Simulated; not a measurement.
# Ga, PBE: a self-consistent calculation at fixed positions

Program: an electronic-structure code (development build), plane waves with its own PAW datasets. The system is an isolated atom, molecule or cluster in a periodic box.

## Input

Lengths are in Å, energies in eV and positions fractional. Keys for the starting density, mixing and convergence are left out.

```yaml
crystal:
  lattice:
    - [8.880293, 0.0, 0.0]
    - [0.0, 9.458215, 0.0]
    - [0.0, 0.0, 9.487745]
  atoms:
    - { symbol: Ga, position: [0.5, 0.5, 0.5], spin: 1.0 }
kpoints:
  mp_grid: { grid: [1, 1, 1], shift: [0.0, 0.0, 0.0] }
magnetization:
  spin_polarized: true
scf:
  occupations: { method: fermi_dirac }
hamiltonian:
  pseudopotentials: { kind: paw }
  xc: pbe
basis:
  ecutwfc: 420
```

## Result

- Free energy: -3780.4771 eV per cell, -3780.4771 eV per atom (its zero depends on the PAW datasets)
- Energy extrapolated to zero smearing: -3780.3823 eV per cell
- Valence electrons: 13
- k-points at the start of the run: 1
- Spin: collinear
- Total spin moment of the cell: about 1.0 μB

Electrons near each atom are the smooth valence density's integral over a sphere (radii in Å: Ga 1.40). The spheres may overlap, only waves up to 11 Å⁻¹ are summed, and the values aren't ionic charges. The spin moments are the program's own, from other spheres that don't overlap.

| Atom | Electrons | Spin moment, μB |
|---|---|---|
| Ga 1 | 11.50 | 0.99 |

Long-wave Fourier components of the smooth valence density, as its integral over the cell times exp(-iG·r), in electrons:

| h k l | d, Å | Re | Im |
|---|---|---|---|
| 0 0 1 | 9.488 | -12.3 | 0.00 |
| 0 1 0 | 9.458 | -12.3 | 0.00 |
| 1 0 0 | 8.880 | -12.3 | 0.00 |
| 0 1 1 | 6.698 | 11.8 | 0.00 |
| 0 1 -1 | 6.698 | 11.8 | 0.00 |
| 1 0 1 | 6.483 | 11.7 | 0.00 |
| 1 0 -1 | 6.483 | 11.7 | 0.00 |
| 1 1 0 | 6.474 | 11.7 | 0.00 |
| 1 -1 0 | 6.474 | 11.7 | 0.00 |
| 1 1 1 | 5.348 | -11.2 | 0.00 |
| 1 1 -1 | 5.348 | -11.2 | 0.00 |
| 1 -1 1 | 5.348 | -11.2 | 0.00 |
| 1 -1 -1 | 5.348 | -11.2 | 0.00 |
| 0 0 2 | 4.744 | 10.8 | 0.00 |

This state isn't known to be the ground state.
